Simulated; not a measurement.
# PdF6HgCd, r2SCAN: a self-consistent calculation at fixed positions

Program: an electronic-structure code (development build), plane waves with its own PAW datasets. The cell is a crystal's, with a point defect. It was generated, and needn't be a real material.

## Input

Lengths are in Å, energies in eV and positions fractional. Keys for the starting density, mixing and convergence are left out.

```yaml
crystal:
  lattice:
    - [0.073603, 3.875592, 3.904539]
    - [3.972399, -0.037024, 4.015166]
    - [3.925764, 3.939584, 0.009611]
  atoms:
    - { symbol: Pd, position: [0.010593, 0.003271, 0.979985] }
    - { symbol: F, position: [0.813812, 0.202874, 0.210955] }
    - { symbol: F, position: [0.224656, 0.778451, 0.192955] }
    - { symbol: F, position: [0.208261, 0.80922, 0.78726] }
    - { symbol: F, position: [0.763587, 0.225361, 0.8049] }
    - { symbol: F, position: [0.223577, 0.213936, 0.767981] }
    - { symbol: F, position: [0.805844, 0.781595, 0.19811] }
    - { symbol: Hg, position: [0.236836, 0.263237, 0.239352] }
    - { symbol: Cd, position: [0.734905, 0.743185, 0.762363] }
kpoints:
  mp_grid: { grid: [4, 4, 4], shift: [0.5, 0.0, 0.0] }
magnetization:
  spin_polarized: false
scf:
  occupations: { method: fermi_dirac }
  lower_state_search: "off"
hamiltonian:
  pseudopotentials: { kind: paw }
  xc: r2scan
total_charge: 1
basis:
  ecutwfc: 500
```

## Result

- Free energy: -33935.7047 eV per cell, -3770.6339 eV per atom (its zero depends on the PAW datasets)
- Energy extrapolated to zero smearing: -33935.6787 eV per cell
- Valence electrons: 99
- k-points at the start of the run: 32
- Spin: not polarised

Electrons near each atom are the smooth valence density's integral over a sphere (radii in Å: Pd 1.40, F 0.96, Hg 1.40, Cd 1.40). The spheres may overlap, only waves up to 11 Å⁻¹ are summed, and the values aren't ionic charges.

| Atom | Electrons |
|---|---|
| Pd 1 | 23.03 |
| F 2 | 6.89 |
| F 3 | 6.90 |
| F 4 | 7.25 |
| F 5 | 6.91 |
| F 6 | 6.90 |
| F 7 | 6.89 |
| Hg 8 | 18.24 |
| Cd 9 | 18.15 |

Long-wave Fourier components of the smooth valence density, as its integral over the cell times exp(-iG·r), in electrons:

| h k l | d, Å | Re | Im |
|---|---|---|---|
| 0 1 0 | 4.613 | 21.1 | -0.16 |
| 1 1 1 | 4.556 | 24.1 | 0.10 |
| 0 0 1 | 4.541 | 26.5 | 2.33 |
| 1 0 0 | 4.444 | 22.6 | -1.12 |
| 1 1 0 | 3.953 | -3.41 | -3.44 |
| 1 0 1 | 3.925 | -3.34 | -2.76 |
| 0 1 1 | 3.911 | -3.15 | 3.89 |
| 1 2 1 | 2.824 | 27.7 | 2.35 |
| 0 1 -1 | 2.822 | 27.0 | -1.18 |
| 1 1 2 | 2.781 | 27.7 | 5.04 |
| 1 -1 0 | 2.760 | 26.9 | 0.77 |
| 2 1 1 | 2.750 | 26.2 | 1.57 |
| 1 0 -1 | 2.738 | 26.6 | 3.12 |
| 1 2 0 | 2.416 | 11.3 | -2.17 |

This state isn't known to be the ground state.
